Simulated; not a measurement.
# Y2Si2O7, PBE: a self-consistent calculation at fixed positions

Program: an electronic-structure code (development build), plane waves with its own PAW datasets. The cell is disordered. It was generated, and needn't be a real material.

## Input

Lengths are in Å, energies in eV and positions fractional. Keys for the starting density, mixing and convergence are left out.

```yaml
crystal:
  lattice:
    - [5.180262, -1.225405, -0.813789]
    - [-0.679008, 5.610887, -0.242162]
    - [0.721277, -0.425135, 5.366382]
  atoms:
    - { symbol: "Y", position: [0.134834, 0.557005, 0.304637] }
    - { symbol: "Y", position: [0.751445, 0.898739, 0.100653] }
    - { symbol: Si, position: [0.505301, 0.063767, 0.691946] }
    - { symbol: Si, position: [0.91187, 0.425806, 0.785293] }
    - { symbol: O, position: [0.808399, 0.900854, 0.608268] }
    - { symbol: O, position: [0.417975, 0.287047, 0.01559] }
    - { symbol: O, position: [0.259663, 0.949542, 0.046564] }
    - { symbol: O, position: [0.339612, 0.620462, 0.77064] }
    - { symbol: O, position: [0.101357, 0.846928, 0.729513] }
    - { symbol: O, position: [0.579533, 0.571483, 0.539233] }
    - { symbol: O, position: [0.640707, 0.282621, 0.3956] }
kpoints:
  mp_grid: { grid: [4, 4, 4], shift: [0.5, 0.5, 0.0] }
magnetization:
  spin_polarized: false
scf:
  occupations: { method: fermi_dirac }
  lower_state_search: "off"
hamiltonian:
  pseudopotentials: { kind: paw }
  xc: pbe
basis:
  ecutwfc: 420
```

## Result

- Free energy: -12924.6525 eV per cell, -1174.9684 eV per atom (its zero depends on the PAW datasets)
- Energy extrapolated to zero smearing: -12924.5438 eV per cell
- Valence electrons: 72
- k-points at the start of the run: 32
- Spin: not polarised

Electrons near each atom are the smooth valence density's integral over a sphere (radii in Å: Y 1.40, Si 1.40, O 0.95). The spheres may overlap, only waves up to 11 Å⁻¹ are summed, and the values aren't ionic charges.

| Atom | Electrons |
|---|---|
| Y 1 | 8.72 |
| Y 2 | 8.64 |
| Si 3 | 3.23 |
| Si 4 | 3.05 |
| O 5 | 5.44 |
| O 6 | 5.38 |
| O 7 | 5.42 |
| O 8 | 5.44 |
| O 9 | 5.45 |
| O 10 | 5.35 |
| O 11 | 5.44 |

Long-wave Fourier components of the smooth valence density, as the integral over the cell of the density times exp(-iG·r), in electrons:

| h k l | d, Å | Re | Im |
|---|---|---|---|
| 0 0 1 | 5.373 | 0.48 | 2.56 |
| 0 1 0 | 5.274 | 0.37 | 10.2 |
| 1 0 0 | 5.067 | -4.85 | -0.67 |
| 1 -1 0 | 4.491 | 0.41 | -1.88 |
| 0 1 -1 | 4.072 | 17.0 | -4.28 |
| 1 0 -1 | 3.788 | -3.18 | -8.80 |
| 1 0 1 | 3.593 | 1.92 | -9.33 |
| 1 -1 1 | 3.585 | 1.73 | 2.60 |
| 0 1 1 | 3.517 | 2.39 | 0.95 |
| 1 -1 -1 | 3.322 | 0.64 | -7.36 |
| 1 1 0 | 3.159 | 7.40 | 14.6 |
| 1 1 -1 | 2.878 | -9.63 | -7.73 |
| 1 -2 0 | 2.751 | 12.9 | -8.00 |
| 0 0 2 | 2.687 | 1.86 | -6.48 |

This state isn't known to be the ground state.
